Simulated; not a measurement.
# InSmAg2, r2SCAN +U: a self-consistent calculation at fixed positions

Program: an electronic-structure code (development build), plane waves with its own PAW datasets. The cell is strained, with displaced atoms. It was generated, and needn't be a real material.

## Input

Lengths are in Å, energies in eV and positions fractional. Keys for the starting density, mixing and convergence are left out.

```yaml
crystal:
  lattice:
    - [0.035088, 3.51499, 3.393666]
    - [3.502272, -0.05391, 3.482664]
    - [3.540158, 3.641875, -0.091796]
  atoms:
    - { symbol: In, position: [0.011979, 0.913211, 0.027219] }
    - { symbol: Sm, position: [0.46026, 0.542766, 0.485336] }
    - { symbol: Ag, position: [0.199359, 0.327846, 0.246523] }
    - { symbol: Ag, position: [0.791923, 0.669975, 0.809465] }
kpoints:
  mp_grid: { grid: [5, 5, 4], shift: [0.0, 0.5, 0.0] }
magnetization:
  spin_polarized: true
scf:
  occupations: { method: fermi_dirac }
hamiltonian:
  pseudopotentials: { kind: paw }
  xc: r2scan
  hubbard:
    projectors: all-electron-ortho-atomic
    sites: [{ species: Sm, l: f, u_eff: 7.05 }]
basis:
  ecutwfc: 500
```

## Result

- Free energy: -29077.2067 eV per cell, -7269.3017 eV per atom (its zero depends on the PAW datasets)
- Energy extrapolated to zero smearing: -29077.1753 eV per cell
- Valence electrons: 67
- k-points at the start of the run: 51
- Spin: collinear
- Total spin moment of the cell: about 6.3 μB

Electrons near each atom are the smooth valence density's integral over a sphere (radii in Å: In 1.40, Sm 1.40, Ag 1.40). The spheres may overlap, only waves up to 11 Å⁻¹ are summed, and the values aren't ionic charges. The spin moments are the program's own, from other spheres that don't overlap.

| Atom | Electrons | Spin moment, μB |
|---|---|---|
| In 1 | 11.62 | 0.00 |
| Sm 2 | 14.00 | 5.84 |
| Ag 3 | 18.25 | 0.00 |
| Ag 4 | 18.19 | 0.01 |

Eigenvalues of the Hubbard occupation matrices (spin up; spin down):

- Sm 2 4f: 0.00 0.98 0.99 0.99 0.99 0.99 0.99; 0.00 0.00 0.00 0.00 0.00 0.00 0.00

Long-wave Fourier components of the smooth valence density, as its integral over the cell times exp(-iG·r), in electrons:

| h k l | d, Å | Re | Im |
|---|---|---|---|
| 0 0 1 | 4.173 | 4.02 | -3.71 |
| 0 1 0 | 4.115 | -17.1 | 7.83 |
| 1 1 1 | 4.032 | -1.90 | 1.91 |
| 1 0 0 | 3.980 | 7.18 | -3.18 |
| 1 0 1 | 3.601 | -6.60 | 5.03 |
| 0 1 1 | 3.503 | -8.43 | 5.88 |
| 1 1 0 | 3.481 | -9.61 | 2.76 |
| 0 1 -1 | 2.569 | 28.7 | 4.65 |
| 1 1 2 | 2.537 | 34.1 | -4.72 |
| 1 -1 0 | 2.486 | 26.5 | 0.31 |
| 1 0 -1 | 2.469 | 34.1 | 6.01 |
| 1 2 1 | 2.469 | 29.7 | 0.65 |
| 2 1 1 | 2.441 | 32.8 | 1.26 |
| 1 0 2 | 2.204 | -12.1 | -0.97 |

This state isn't known to be the ground state. An open f shell has many self-consistent states, and a run often ends in a higher one.
